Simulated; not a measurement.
# Ni4La2Si4, PBE: a self-consistent calculation at fixed positions

Program: an electronic-structure code (development build), plane waves with its own PAW datasets. The cell is strained, with displaced atoms. It was generated, and needn't be a real material.

## Input

Lengths are in Å, energies in eV and positions fractional. Keys for the starting density, mixing and convergence are left out.

```yaml
crystal:
  lattice:
    - [-2.149457, 6.149509, 4.82201]
    - [4.224415, -0.012229, -0.015998]
    - [2.125, 2.130784, -4.935098]
  atoms:
    - { symbol: Ni, position: [0.376604, 0.278326, 0.872391] }
    - { symbol: Ni, position: [0.875729, 0.232432, 0.380246] }
    - { symbol: Ni, position: [0.134026, 0.732296, 0.639531] }
    - { symbol: Ni, position: [0.619721, 0.748279, 0.117095] }
    - { symbol: La, position: [0.01033, 0.993427, 0.020387] }
    - { symbol: La, position: [0.500556, 0.002896, 0.493244] }
    - { symbol: Si, position: [0.162004, 0.370996, 0.41608] }
    - { symbol: Si, position: [0.687053, 0.351051, 0.953318] }
    - { symbol: Si, position: [0.312451, 0.609338, 0.052895] }
    - { symbol: Si, position: [0.81426, 0.647098, 0.554852] }
kpoints:
  mp_grid: { grid: [3, 5, 4], shift: [0.5, 0.5, 0.0] }
magnetization:
  spin_polarized: false
scf:
  occupations: { method: fermi_dirac }
  lower_state_search: "off"
hamiltonian:
  pseudopotentials: { kind: paw }
  xc: pbe
basis:
  ecutwfc: 420
```

## Result

- Free energy: -38409.5876 eV per cell, -3840.9588 eV per atom (its zero depends on the PAW datasets)
- Energy extrapolated to zero smearing: -38409.4609 eV per cell
- Valence electrons: 110
- k-points at the start of the run: 31
- Spin: not polarised

Electrons near each atom are the smooth valence density's integral over a sphere (radii in Å: Ni 1.38, La 1.40, Si 1.40). The spheres may overlap, only waves up to 11 Å⁻¹ are summed, and the values aren't ionic charges.

| Atom | Electrons |
|---|---|
| Ni 1 | 17.73 |
| Ni 2 | 17.91 |
| Ni 3 | 17.76 |
| Ni 4 | 17.79 |
| La 5 | 8.27 |
| La 6 | 8.23 |
| Si 7 | 3.59 |
| Si 8 | 3.52 |
| Si 9 | 3.65 |
| Si 10 | 3.48 |

Long-wave Fourier components of the smooth valence density, as its integral over the cell times exp(-iG·r), in electrons:

| h k l | d, Å | Re | Im |
|---|---|---|---|
| 1 0 0 | 7.551 | -0.68 | -1.36 |
| 0 0 1 | 5.196 | 1.32 | 0.32 |
| 1 0 -1 | 4.897 | -50.4 | -0.20 |
| 1 -1 -1 | 3.890 | 8.91 | 0.30 |
| 0 1 0 | 3.868 | 3.65 | 0.18 |
| 1 0 1 | 3.850 | 6.50 | -1.56 |
| 2 0 0 | 3.776 | 6.29 | -0.98 |
| 1 -1 0 | 3.708 | 0.92 | 4.93 |
| 0 1 1 | 3.700 | -3.68 | -2.72 |
| 2 0 -1 | 3.504 | 0.96 | 0.14 |
| 2 -1 -1 | 3.258 | -0.90 | -4.46 |
| 1 1 0 | 3.227 | 2.82 | 3.17 |
| 2 -1 0 | 2.965 | -41.8 | 1.34 |
| 1 1 1 | 2.947 | -42.2 | 0.54 |

This state isn't known to be the ground state.
